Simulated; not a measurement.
# O4Ba2W, a composed functional: a self-consistent calculation at fixed positions

Program: an electronic-structure code (development build), plane waves with its own PAW datasets. The cell is a crystal's, with a point defect. It was generated, and needn't be a real material.

## Input

Lengths are in Å, energies in eV and positions fractional. Keys for the starting density, mixing and convergence are left out.

```yaml
crystal:
  lattice:
    - [0.041771, 4.266649, -0.020078]
    - [4.356209, 0.041771, -0.016734]
    - [2.226029, 2.186651, -6.854468]
  atoms:
    - { symbol: O, position: [0.176031, 0.167553, 0.658622] }
    - { symbol: O, position: [0.836651, 0.797403, 0.357438] }
    - { symbol: Ba, position: [0.404398, 0.382078, 0.278766] }
    - { symbol: Ba, position: [0.611152, 0.648316, 0.696244] }
    - { symbol: W, position: [0.950591, 0.980505, 0.007143] }
    - { symbol: O, position: [0.48335, 0.032747, 0.014456] }
    - { symbol: O, position: [0.016416, 0.485384, 0.008184] }
kpoints:
  mp_grid: { grid: [5, 4, 3], shift: [0.0, 0.5, 0.0] }
magnetization:
  spin_polarized: false
scf:
  occupations: { method: fermi_dirac, width: 0.0762 }
  lower_state_search: "off"
hamiltonian:
  pseudopotentials: { kind: paw }
  xc: { exchange: r2scan, correlation: pbesol }
basis:
  ecutwfc: 500
```

## Result

- Free energy: -24643.7581 eV per cell, -3520.5369 eV per atom (its zero depends on the PAW datasets)
- Energy extrapolated to zero smearing: -24643.7313 eV per cell
- Valence electrons: 58
- k-points at the start of the run: 30
- Spin: not polarised

Electrons near each atom are the smooth valence density's integral over a sphere (radii in Å: O 0.95, Ba 1.40, W 1.40). The spheres may overlap, only waves up to 11 Å⁻¹ are summed, and the values aren't ionic charges.

| Atom | Electrons |
|---|---|
| O 1 | 5.57 |
| O 2 | 5.61 |
| Ba 3 | 7.39 |
| Ba 4 | 7.41 |
| W 5 | 12.10 |
| O 6 | 5.70 |
| O 7 | 5.65 |

Long-wave Fourier components of the smooth valence density, as its integral over the cell times exp(-iG·r), in electrons:

| h k l | d, Å | Re | Im |
|---|---|---|---|
| 0 0 1 | 6.836 | 12.6 | -1.31 |
| 0 1 1 | 4.159 | 8.77 | -0.58 |
| 0 1 0 | 4.141 | 6.25 | 0.78 |
| 1 0 1 | 4.083 | 9.52 | 1.08 |
| 1 0 0 | 4.061 | 5.65 | 2.03 |
| 0 0 2 | 3.418 | 7.22 | -2.96 |
| 0 1 2 | 3.161 | 4.88 | -1.12 |
| 0 1 -1 | 3.137 | 4.76 | -2.55 |
| 1 0 2 | 3.129 | 5.41 | 3.19 |
| 1 0 -1 | 3.100 | 3.38 | 0.68 |
| 1 1 1 | 3.078 | 13.8 | 3.75 |
| 1 -1 0 | 3.019 | 14.3 | -0.18 |
| 1 1 2 | 2.819 | -10.5 | 4.12 |
| 1 1 0 | 2.793 | -7.42 | 2.85 |

This state isn't known to be the ground state.
